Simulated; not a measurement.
# K4Ge2As3, PBE: a self-consistent calculation at fixed positions

Program: an electronic-structure code (development build), plane waves with its own PAW datasets. The cell is a crystal's, with a point defect. It was generated, and needn't be a real material.

## Input

Lengths are in Å, energies in eV and positions fractional. Keys for the starting density, mixing and convergence are left out.

```yaml
crystal:
  lattice:
    - [0.162413, 0.039958, 6.374579]
    - [6.871064, -3.394004, 3.330689]
    - [6.734825, 3.443505, -3.001003]
  atoms:
    - { symbol: K, position: [0.383135, 0.996717, 0.718528] }
    - { symbol: K, position: [0.655841, 0.95781, 0.298499] }
    - { symbol: K, position: [0.202768, 0.689127, 0.025719] }
    - { symbol: K, position: [0.80413, 0.291066, 0.981473] }
    - { symbol: Ge, position: [0.264649, 0.484148, 0.483967] }
    - { symbol: Ge, position: [0.788581, 0.476227, 0.529753] }
    - { symbol: As, position: [0.656392, 0.208899, 0.603326] }
    - { symbol: As, position: [0.252415, 0.409344, 0.815041] }
    - { symbol: As, position: [0.839673, 0.55306, 0.207743] }
kpoints:
  mp_grid: { grid: [4, 3, 3], shift: [0.5, 0.0, 0.5] }
magnetization:
  spin_polarized: false
scf:
  occupations: { method: fermi_dirac, width: 0.0643 }
  lower_state_search: "off"
hamiltonian:
  pseudopotentials: { kind: paw }
  xc: pbe
basis:
  ecutwfc: 420
```

## Result

- Free energy: -29310.6232 eV per cell, -3256.7359 eV per atom (its zero depends on the PAW datasets)
- Energy extrapolated to zero smearing: -29310.5892 eV per cell
- Valence electrons: 109
- k-points at the start of the run: 18
- Spin: not polarised

Electrons near each atom are the smooth valence density's integral over a sphere (radii in Å: K 1.40, Ge 1.40, As 1.40). The spheres may overlap, only waves up to 11 Å⁻¹ are summed, and the values aren't ionic charges.

| Atom | Electrons |
|---|---|
| K 1 | 7.85 |
| K 2 | 7.83 |
| K 3 | 7.84 |
| K 4 | 7.88 |
| Ge 5 | 13.24 |
| Ge 6 | 12.72 |
| As 7 | 14.36 |
| As 8 | 14.01 |
| As 9 | 14.02 |

Long-wave Fourier components of the smooth valence density, as its integral over the cell times exp(-iG·r), in electrons:

| h k l | d, Å | Re | Im |
|---|---|---|---|
| 0 1 1 | 6.796 | 29.1 | 14.7 |
| 0 0 1 | 6.154 | -15.6 | 8.52 |
| 0 1 0 | 6.119 | -35.8 | -17.3 |
| 1 1 0 | 5.880 | -9.06 | 13.6 |
| 1 0 -1 | 5.660 | -8.84 | 0.63 |
| 1 0 0 | 4.701 | -3.36 | 9.36 |
| 1 1 -1 | 4.644 | 12.4 | -13.6 |
| 1 1 1 | 3.944 | -7.61 | 2.45 |
| 1 2 0 | 3.892 | 12.7 | -8.88 |
| 0 1 2 | 3.796 | -19.9 | -7.56 |
| 1 -1 -1 | 3.794 | 7.20 | 4.68 |
| 1 2 1 | 3.782 | 7.01 | 8.54 |
| 1 0 -2 | 3.780 | -16.3 | -0.45 |
| 0 2 1 | 3.772 | -32.0 | -8.67 |

This state isn't known to be the ground state.
